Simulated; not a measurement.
# CaBr6BCs2, r2SCAN: a self-consistent calculation at fixed positions

Program: an electronic-structure code (development build), plane waves with its own PAW datasets. The cell is a known structure type with other elements put in, at an estimated volume. It was generated, and needn't be a real material.

## Input

Lengths are in Å, energies in eV and positions fractional. Keys for the starting density, mixing and convergence are left out.

```yaml
crystal:
  lattice:
    - [0.0, 5.52003, 5.52003]
    - [5.52003, 0.0, 5.52003]
    - [5.52003, 5.52003, 0.0]
  atoms:
    - { symbol: Ca, position: [0.5, 0.5, 0.5] }
    - { symbol: Br, position: [0.7554, 0.2446, 0.2446] }
    - { symbol: Br, position: [0.2446, 0.7554, 0.2446] }
    - { symbol: Br, position: [0.2446, 0.7554, 0.7554] }
    - { symbol: Br, position: [0.7554, 0.2446, 0.7554] }
    - { symbol: Br, position: [0.2446, 0.2446, 0.7554] }
    - { symbol: Br, position: [0.7554, 0.7554, 0.2446] }
    - { symbol: B, position: [0.0, 0.0, 0.0] }
    - { symbol: Cs, position: [0.25, 0.25, 0.25] }
    - { symbol: Cs, position: [0.75, 0.75, 0.75] }
kpoints:
  mp_grid: { grid: [3, 3, 3], shift: [0.0, 0.0, 0.0] }
magnetization:
  spin_polarized: false
scf:
  occupations: { method: fermi_dirac }
  lower_state_search: "off"
hamiltonian:
  pseudopotentials: { kind: paw }
  xc: r2scan
basis:
  ecutwfc: 500
```

## Result

- Free energy: -30119.5889 eV per cell, -3011.9589 eV per atom (its zero depends on the PAW datasets)
- Energy extrapolated to zero smearing: -30119.5274 eV per cell
- Valence electrons: 73
- k-points at the start of the run: 4
- Spin: not polarised

Electrons near each atom are the smooth valence density's integral over a sphere (radii in Å: Ca 1.40, Br 1.40, B 1.15, Cs 1.40). The spheres may overlap, only waves up to 11 Å⁻¹ are summed, and the values aren't ionic charges.

| Atom | Electrons |
|---|---|
| Ca 1 | 8.45 |
| Br 2 | 6.08 |
| Br 3 | 6.08 |
| Br 4 | 6.08 |
| Br 5 | 6.08 |
| Br 6 | 6.08 |
| Br 7 | 6.08 |
| B 8 | 1.82 |
| Cs 9 | 6.67 |
| Cs 10 | 6.67 |

Long-wave Fourier components of the smooth valence density, as its integral over the cell times exp(-iG·r), in electrons:

| h k l | d, Å | Re | Im |
|---|---|---|---|
| 0 1 0 | 6.374 | -4.83 | 0.00 |
| 1 0 0 | 6.374 | -4.83 | 0.00 |
| 1 1 1 | 6.374 | -4.83 | 0.00 |
| 0 0 1 | 6.374 | -4.83 | 0.00 |
| 0 1 1 | 5.520 | 8.55 | 0.00 |
| 1 0 1 | 5.520 | 8.55 | 0.00 |
| 1 1 0 | 5.520 | 8.55 | 0.00 |
| 1 2 1 | 3.903 | 8.80 | 0.00 |
| 2 1 1 | 3.903 | 8.80 | 0.00 |
| 1 1 2 | 3.903 | 8.80 | 0.00 |
| 1 -1 0 | 3.903 | 8.80 | 0.00 |
| 0 1 -1 | 3.903 | 8.80 | 0.00 |
| 1 0 -1 | 3.903 | 8.80 | 0.00 |
| 0 1 2 | 3.329 | -5.00 | 0.00 |

This state isn't known to be the ground state.
